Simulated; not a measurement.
# KAgF6, PBE: a self-consistent calculation at fixed positions

Program: an electronic-structure code (development build), plane waves with its own PAW datasets. The cell is a known structure type with other elements put in, then strained and with its atoms displaced. It was generated, and needn't be a real material.

## Input

Lengths are in Å, energies in eV and positions fractional. Keys for the starting density, mixing and convergence are left out.

```yaml
crystal:
  lattice:
    - [3.682123, 2.191069, 2.401531]
    - [-3.699413, 2.140236, 2.47322]
    - [-0.052668, -4.273093, 2.385716]
  atoms:
    - { symbol: K, position: [0.499308, 0.45872, 0.494936] }
    - { symbol: Ag, position: [0.013219, 0.001899, 0.02243] }
    - { symbol: F, position: [0.283878, 0.287291, 0.97473] }
    - { symbol: F, position: [0.948974, 0.294228, 0.30461] }
    - { symbol: F, position: [0.275266, 0.999948, 0.283082] }
    - { symbol: F, position: [0.060452, 0.729501, 0.708475] }
    - { symbol: F, position: [0.722316, 0.688814, 0.03069] }
    - { symbol: F, position: [0.720598, 0.036989, 0.723648] }
kpoints:
  mp_grid: { grid: [4, 4, 4], shift: [0.0, 0.5, 0.5] }
magnetization:
  spin_polarized: false
scf:
  occupations: { method: gaussian, width: 0.0384 }
  lower_state_search: "off"
hamiltonian:
  pseudopotentials: { kind: paw }
  xc: pbe
basis:
  ecutwfc: 420
```

## Result

- Free energy: -13970.7271 eV per cell, -1746.3409 eV per atom (its zero depends on the PAW datasets)
- Energy extrapolated to zero smearing: -13970.7271 eV per cell
- Valence electrons: 70
- k-points at the start of the run: 32
- Spin: not polarised

Electrons near each atom are the smooth valence density's integral over a sphere (radii in Å: K 1.40, Ag 1.40, F 0.96). The spheres may overlap, only waves up to 11 Å⁻¹ are summed, and the values aren't ionic charges.

| Atom | Electrons |
|---|---|
| K 1 | 7.87 |
| Ag 2 | 19.52 |
| F 3 | 6.65 |
| F 4 | 6.61 |
| F 5 | 6.87 |
| F 6 | 6.59 |
| F 7 | 6.60 |
| F 8 | 6.65 |

Long-wave Fourier components of the smooth valence density, as its integral over the cell times exp(-iG·r), in electrons:

| h k l | d, Å | Re | Im |
|---|---|---|---|
| 0 1 0 | 4.846 | 15.0 | -3.52 |
| 1 0 0 | 4.797 | 15.9 | -1.57 |
| 0 0 1 | 4.778 | 14.9 | -2.32 |
| 1 0 -1 | 3.733 | 20.3 | 0.98 |
| 1 -1 0 | 3.690 | 21.7 | -4.25 |
| 0 1 -1 | 3.688 | 22.2 | 2.52 |
| 1 1 0 | 3.184 | 9.00 | -0.49 |
| 0 1 1 | 3.174 | 5.64 | 0.78 |
| 1 0 1 | 3.120 | 7.42 | -2.54 |
| 1 1 -1 | 2.960 | 19.0 | -2.69 |
| 1 -1 -1 | 2.954 | 21.4 | 2.43 |
| 1 -1 1 | 2.888 | 17.7 | -3.58 |
| 0 2 0 | 2.423 | 6.41 | -0.22 |
| 1 1 1 | 2.420 | -21.2 | -1.42 |

This state isn't known to be the ground state.
